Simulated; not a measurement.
# Os7Mg2C2, a composed functional: a self-consistent calculation at fixed positions

Program: an electronic-structure code (development build), plane waves with its own PAW datasets. The cell is a known structure type with other elements put in, at an estimated volume. It was generated, and needn't be a real material.

## Input

Lengths are in Å, energies in eV and positions fractional. Keys for the starting density, mixing and convergence are left out.

```yaml
crystal:
  lattice:
    - [3.462492, 4.417478, 0.0]
    - [3.462492, -4.417478, 0.0]
    - [1.170717, 0.0, -4.667706]
  atoms:
    - { symbol: Os, position: [0.0, 0.0, 0.0] }
    - { symbol: Os, position: [0.388, 0.078, 0.29] }
    - { symbol: Os, position: [0.922, 0.612, 0.71] }
    - { symbol: Os, position: [0.612, 0.922, 0.71] }
    - { symbol: Os, position: [0.078, 0.388, 0.29] }
    - { symbol: Mg, position: [0.306, 0.694, 0.5] }
    - { symbol: Mg, position: [0.694, 0.306, 0.5] }
    - { symbol: C, position: [0.217, 0.217, 0.105] }
    - { symbol: C, position: [0.783, 0.783, 0.895] }
    - { symbol: Os, position: [0.405, 0.405, 0.778] }
    - { symbol: Os, position: [0.595, 0.595, 0.222] }
kpoints:
  mp_grid: { grid: [4, 4, 4], shift: [0.5, 0.5, 0.5] }
magnetization:
  spin_polarized: false
scf:
  occupations: { method: fermi_dirac }
  lower_state_search: "off"
hamiltonian:
  pseudopotentials: { kind: paw }
  xc: { exchange: { rpbe: 0.62, slater: 0.38 }, correlation: lda }
basis:
  ecutwfc: 420
```

## Result

- Free energy: -83741.4673 eV per cell, -7612.8607 eV per atom (its zero depends on the PAW datasets)
- Energy extrapolated to zero smearing: -83741.2845 eV per cell
- Valence electrons: 140
- k-points at the start of the run: 20
- Spin: not polarised

Electrons near each atom are the smooth valence density's integral over a sphere (radii in Å: Os 1.40, Mg 1.40, C 1.06). The spheres may overlap, only waves up to 11 Å⁻¹ are summed, and the values aren't ionic charges.

| Atom | Electrons |
|---|---|
| Os 1 | 15.98 |
| Os 2 | 15.77 |
| Os 3 | 15.77 |
| Os 4 | 15.77 |
| Os 5 | 15.77 |
| Mg 6 | 11.70 |
| Mg 7 | 11.70 |
| C 8 | 6.23 |
| C 9 | 6.23 |
| Os 10 | 15.67 |
| Os 11 | 15.67 |

Long-wave Fourier components of the smooth valence density, as its integral over the cell times exp(-iG·r), in electrons:

| h k l | d, Å | Re | Im |
|---|---|---|---|
| 0 1 0 | 5.347 | -10.1 | 0.00 |
| 1 0 0 | 5.347 | -10.1 | 0.00 |
| 0 0 1 | 4.668 | -7.53 | 0.00 |
| 1 -1 0 | 4.418 | 12.1 | 0.00 |
| 0 1 1 | 3.912 | -1.71 | 0.00 |
| 1 0 1 | 3.912 | -1.71 | 0.00 |
| 1 1 0 | 3.358 | -11.6 | 0.00 |
| 0 1 -1 | 3.221 | 25.7 | 0.00 |
| 1 0 -1 | 3.221 | 25.7 | 0.00 |
| 1 -1 1 | 3.208 | 31.9 | 0.00 |
| 1 -1 -1 | 3.208 | 31.9 | 0.00 |
| 1 1 1 | 3.108 | -24.5 | 0.00 |
| 1 -2 0 | 2.697 | 4.09 | 0.00 |
| 2 -1 0 | 2.697 | 4.09 | 0.00 |

This state isn't known to be the ground state.
